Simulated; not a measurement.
# Au2Bi2Cl7, PBEsol with spin-orbit coupling: a self-consistent calculation at fixed positions

Program: an electronic-structure code (development build), plane waves with its own PAW datasets. The cell is a crystal's, with a point defect. It was generated, and needn't be a real material.

## Input

Lengths are in Å, energies in eV and positions fractional. Keys for the starting density, mixing and convergence are left out.

```yaml
crystal:
  lattice:
    - [0.002334, 5.993022, 0.044111]
    - [6.372557, -2.994047, 0.041831]
    - [2.003423, -0.070872, -9.739889]
  atoms:
    - { symbol: Au, position: [0.000632, 0.513616, 0.481546] }
    - { symbol: Au, position: [0.576339, 0.553137, 0.993755] }
    - { symbol: Bi, position: [0.225655, 0.070748, 0.751282] }
    - { symbol: Bi, position: [0.739258, 0.014193, 0.232673] }
    - { symbol: Cl, position: [0.762858, 0.125614, 0.570235] }
    - { symbol: Cl, position: [0.637995, 0.835121, 0.92965] }
    - { symbol: Cl, position: [0.328599, 0.144496, 0.084755] }
    - { symbol: Cl, position: [0.700116, 0.516527, 0.665967] }
    - { symbol: Cl, position: [0.148723, 0.42416, 0.855207] }
    - { symbol: Cl, position: [0.303521, 0.47364, 0.352747] }
    - { symbol: Cl, position: [0.786778, 0.521115, 0.155699] }
kpoints:
  mp_grid: { grid: [4, 3, 2], shift: [0.0, 0.5, 0.0] }
magnetization:
  noncollinear: true
  spin_orbit: true
scf:
  occupations: { method: fermi_dirac }
hamiltonian:
  pseudopotentials: { kind: paw_fr }
  xc: pbesol
basis:
  ecutwfc: 420
```

## Result

- Free energy: -58076.7624 eV per cell, -5279.7057 eV per atom (its zero depends on the PAW datasets)
- Energy extrapolated to zero smearing: -58076.6241 eV per cell
- Valence electrons: 117
- k-points at the start of the run: 14
- Spin: spinor wavefunctions, with every site's spin moment under 0.01 μB

Electrons near each atom are the smooth valence density's integral over a sphere (radii in Å: Au 1.40, Bi 1.40, Cl 1.28). The spheres may overlap, only waves up to 11 Å⁻¹ are summed, and the values aren't ionic charges.

| Atom | Electrons |
|---|---|
| Au 1 | 17.65 |
| Au 2 | 18.66 |
| Bi 3 | 12.55 |
| Bi 4 | 12.59 |
| Cl 5 | 6.10 |
| Cl 6 | 7.04 |
| Cl 7 | 6.09 |
| Cl 8 | 6.07 |
| Cl 9 | 6.06 |
| Cl 10 | 6.13 |
| Cl 11 | 6.41 |

Long-wave Fourier components of the smooth valence density, as its integral over the cell times exp(-iG·r), in electrons:

| h k l | d, Å | Re | Im |
|---|---|---|---|
| 0 0 1 | 9.759 | 7.69 | 1.18 |
| 0 1 0 | 6.256 | -21.1 | -5.81 |
| 0 1 1 | 5.795 | 7.16 | 8.78 |
| 1 0 0 | 5.412 | -1.94 | 13.4 |
| 1 -1 0 | 5.397 | 8.56 | 2.64 |
| 1 -1 -1 | 4.927 | 20.4 | -11.6 |
| 1 0 1 | 4.879 | -15.5 | 5.34 |
| 0 0 2 | 4.879 | 10.3 | -1.56 |
| 0 1 -1 | 4.860 | 1.39 | 5.14 |
| 1 0 -1 | 4.599 | -43.7 | 2.04 |
| 1 -1 1 | 4.542 | 45.3 | 4.67 |
| 0 1 2 | 4.264 | -41.5 | 0.05 |
| 1 -1 -2 | 3.805 | 12.5 | -0.34 |
| 1 0 2 | 3.756 | 12.4 | 10.9 |

This state isn't known to be the ground state.
